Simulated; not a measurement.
# K3Pb2Cd2, a composed functional: a self-consistent calculation at fixed positions

Program: an electronic-structure code (development build), plane waves with its own PAW datasets. The cell is a crystal's, with a point defect. It was generated, and needn't be a real material.

## Input

Lengths are in Å, energies in eV and positions fractional. Keys for the starting density, mixing and convergence are left out.

```yaml
crystal:
  lattice:
    - [-6.396926, -0.025391, -0.004402]
    - [-0.013176, -4.244756, 5.502423]
    - [0.020644, 4.181754, 5.452953]
  atoms:
    - { symbol: K, position: [0.242223, 0.998676, 0.336629] }
    - { symbol: K, position: [0.760223, 0.960864, 0.681027] }
    - { symbol: K, position: [0.237295, 0.702644, 0.936582] }
    - { symbol: Pb, position: [0.758679, 0.788497, 0.225557] }
    - { symbol: Pb, position: [0.259123, 0.222764, 0.763346] }
    - { symbol: Cd, position: [0.99518, 0.492859, 0.473368] }
    - { symbol: Cd, position: [0.491319, 0.489474, 0.483065] }
kpoints:
  mp_grid: { grid: [2, 2, 2], shift: [0, 0, 0] }
magnetization:
  spin_polarized: false
scf:
  occupations: { method: fermi_dirac }
hamiltonian:
  pseudopotentials: { kind: paw }
  xc:
    exchange: pbe
    correlation: pbe
    exx: { coeff: 0.372, omega: 0.14 }
basis:
  ecutwfc: 420
```

## Result

The hybrid ran on the mesh above. Its free energy and density were then corrected to a 3×3×3 mesh, by adding the change that a PBE run showed between the two meshes.

- Free energy: -44960.9534 eV per cell, -6422.9933 eV per atom (its zero depends on the PAW datasets)
- Valence electrons: 95
- k-points at the start of the run: 8
- Spin: not polarised

Electrons near each atom are the smooth valence density's integral over a sphere (radii in Å: K 1.40, Pb 1.40, Cd 1.40). The spheres may overlap, only waves up to 11 Å⁻¹ are summed, and the values aren't ionic charges.

| Atom | Electrons |
|---|---|
| K 1 | 7.83 |
| K 2 | 7.83 |
| K 3 | 7.83 |
| Pb 4 | 12.08 |
| Pb 5 | 12.09 |
| Cd 6 | 18.73 |
| Cd 7 | 18.72 |

Long-wave Fourier components of the smooth valence density, as its integral over the cell times exp(-iG·r), in electrons:

| h k l | d, Å | Re | Im |
|---|---|---|---|
| 0 1 0 | 6.717 | -18.6 | 6.99 |
| 0 0 1 | 6.642 | -33.3 | -1.52 |
| 1 0 0 | 6.397 | 1.44 | -7.96 |
| 0 1 1 | 5.477 | 44.4 | 11.6 |
| 1 1 0 | 4.645 | -15.4 | 4.97 |
| 1 0 -1 | 4.624 | -11.5 | -2.41 |
| 1 -1 0 | 4.620 | 16.5 | 0.71 |
| 1 0 1 | 4.591 | 12.1 | -6.11 |
| 0 1 -1 | 4.213 | 9.07 | 4.19 |
| 1 -1 -1 | 4.163 | 2.81 | 1.90 |
| 1 1 1 | 4.158 | -4.52 | 3.84 |
| 1 1 -1 | 3.531 | 10.6 | 0.78 |
| 1 -1 1 | 3.506 | -10.9 | 1.97 |
| 0 2 1 | 3.365 | -33.3 | -13.1 |

This state isn't known to be the ground state.
